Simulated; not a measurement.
# Ni2O8Cr4, PBE: a self-consistent calculation at fixed positions

Program: an electronic-structure code (development build), plane waves with its own PAW datasets. The cell is strained, with displaced atoms. It was generated, and needn't be a real material.

## Input

Lengths are in Å, energies in eV and positions fractional. Keys for the starting density, mixing and convergence are left out.

```yaml
crystal:
  lattice:
    - [-0.056264, 5.690216, 0.060055]
    - [5.790523, -0.056264, -0.08319]
    - [2.928511, 2.772665, -4.271327]
  atoms:
    - { symbol: Ni, position: [0.954833, 0.974407, 0.993048] }
    - { symbol: Ni, position: [0.787799, 0.280541, 0.433771] }
    - { symbol: O, position: [0.603035, 0.355189, 0.261946] }
    - { symbol: O, position: [0.170613, 0.406447, 0.666669] }
    - { symbol: O, position: [0.125242, 0.385529, 0.247233] }
    - { symbol: O, position: [0.20178, 0.883693, 0.686019] }
    - { symbol: O, position: [0.088286, 0.813483, 0.306205] }
    - { symbol: O, position: [0.615301, 0.328523, 0.769752] }
    - { symbol: O, position: [0.59083, 0.875859, 0.281725] }
    - { symbol: O, position: [0.581963, 0.805462, 0.813956] }
    - { symbol: Cr, position: [0.865681, 0.562406, 0.813703] }
    - { symbol: Cr, position: [0.3414, 0.615611, 0.302945] }
    - { symbol: Cr, position: [0.370138, 0.637706, 0.699519] }
    - { symbol: Cr, position: [0.371206, 0.132117, 0.26882] }
kpoints:
  mp_grid: { grid: [4, 4, 4], shift: [0.0, 0.0, 0.5] }
magnetization:
  spin_polarized: false
scf:
  occupations: { method: fermi_dirac }
  lower_state_search: "off"
hamiltonian:
  pseudopotentials: { kind: paw }
  xc: pbe
basis:
  ecutwfc: 420
```

## Result

- Free energy: -29723.8400 eV per cell, -2123.1314 eV per atom (its zero depends on the PAW datasets)
- Energy extrapolated to zero smearing: -29723.5945 eV per cell
- Valence electrons: 140
- k-points at the start of the run: 32
- Spin: not polarised

Electrons near each atom are the smooth valence density's integral over a sphere (radii in Å: Ni 1.38, O 0.95, Cr 1.40). The spheres may overlap, only waves up to 11 Å⁻¹ are summed, and the values aren't ionic charges.

| Atom | Electrons |
|---|---|
| Ni 1 | 17.83 |
| Ni 2 | 19.20 |
| O 3 | 5.89 |
| O 4 | 6.02 |
| O 5 | 5.84 |
| O 6 | 5.84 |
| O 7 | 5.63 |
| O 8 | 5.59 |
| O 9 | 5.85 |
| O 10 | 5.59 |
| Cr 11 | 13.74 |
| Cr 12 | 15.45 |
| Cr 13 | 14.95 |
| Cr 14 | 14.58 |

Long-wave Fourier components of the smooth valence density, as the integral over the cell of the density times exp(-iG·r), in electrons:

| h k l | d, Å | Re | Im |
|---|---|---|---|
| 0 1 1 | 4.851 | -1.96 | -0.64 |
| 1 0 0 | 4.776 | -0.55 | -2.09 |
| 0 1 0 | 4.725 | -8.95 | 1.32 |
| 1 0 1 | 4.686 | 6.58 | 14.8 |
| 0 0 1 | 4.258 | -7.77 | -7.35 |
| 1 -1 0 | 4.096 | -9.99 | 3.40 |
| 1 1 1 | 4.019 | 0.52 | 7.15 |
| 1 -1 -1 | 3.005 | 27.2 | -8.63 |
| 1 1 2 | 2.930 | 24.7 | 4.18 |
| 1 1 0 | 2.915 | 24.5 | -0.06 |
| 1 -1 1 | 2.902 | 25.2 | -2.41 |
| 0 2 1 | 2.894 | 25.9 | 9.30 |
| 2 0 1 | 2.844 | 24.5 | 1.82 |
| 0 1 2 | 2.578 | 25.6 | -14.0 |

This state isn't known to be the ground state. Spin polarisation was switched off, and a magnetic state may lie much lower.
